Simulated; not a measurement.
# RbF3Fe, a composed functional: a self-consistent calculation at fixed positions

Program: an electronic-structure code (development build), plane waves with its own PAW datasets. The cell is a known structure type with other elements put in, at an estimated volume. It was generated, and needn't be a real material.

## Input

Lengths are in Å, energies in eV and positions fractional. Keys for the starting density, mixing and convergence are left out.

```yaml
crystal:
  lattice:
    - [4.115206, 0.0, 0.0]
    - [0.0, 4.115206, 0.0]
    - [0.0, 0.0, 4.115206]
  atoms:
    - { symbol: Rb, position: [0.0, 0.0, 0.0] }
    - { symbol: F, position: [0.5, 0.5, 0.0] }
    - { symbol: F, position: [0.0, 0.5, 0.5] }
    - { symbol: F, position: [0.5, 0.0, 0.5] }
    - { symbol: Fe, position: [0.5, 0.5, 0.5], spin: 4.0 }
kpoints:
  mp_grid: { grid: [3, 3, 3], shift: [0, 0, 0] }
magnetization:
  spin_polarized: true
scf:
  occupations: { method: fermi_dirac }
hamiltonian:
  pseudopotentials: { kind: paw }
  xc:
    exchange: hjs_pbesol
    correlation: pbesol
    exx: { coeff: 0.328, omega: 0.222 }
basis:
  ecutwfc: 420
```

## Result

- Free energy: -10113.2014 eV per cell, -2022.6403 eV per atom (its zero depends on the PAW datasets)
- Energy extrapolated to zero smearing: -10113.2014 eV per cell
- Valence electrons: 46
- Spin: collinear
- Total spin moment of the cell: about 4.0 μB

Electrons near each atom are the smooth valence density's integral over a sphere (radii in Å: Rb 1.40, F 0.96, Fe 1.40). The spheres may overlap, only waves up to 11 Å⁻¹ are summed, and the values aren't ionic charges. The spin moments are the program's own, from other spheres that don't overlap.

| Atom | Electrons | Spin moment, μB |
|---|---|---|
| Rb 1 | 7.48 | 0.00 |
| F 2 | 6.78 | 0.06 |
| F 3 | 6.77 | 0.05 |
| F 4 | 6.78 | 0.06 |
| Fe 5 | 15.41 | 3.52 |

Long-wave Fourier components of the smooth valence density, as its integral over the cell times exp(-iG·r), in electrons:

| h k l | d, Å | Re | Im |
|---|---|---|---|
| 0 0 1 | 4.115 | -13.4 | 0.00 |
| 0 1 0 | 4.115 | -13.4 | 0.00 |
| 1 0 0 | 4.115 | -13.4 | 0.00 |
| 0 1 1 | 2.910 | 9.79 | 0.00 |
| 0 1 -1 | 2.910 | 9.59 | 0.00 |
| 1 0 1 | 2.910 | 9.65 | 0.00 |
| 1 0 -1 | 2.910 | 9.65 | 0.00 |
| 1 1 0 | 2.910 | 9.65 | 0.00 |
| 1 -1 0 | 2.910 | 9.65 | 0.00 |
| 1 1 1 | 2.376 | 7.19 | 0.00 |
| 1 1 -1 | 2.376 | 7.32 | 0.00 |
| 1 -1 1 | 2.376 | 7.32 | 0.00 |
| 1 -1 -1 | 2.376 | 7.19 | 0.00 |
| 0 0 2 | 2.058 | 23.2 | 0.00 |

This state isn't known to be the ground state.
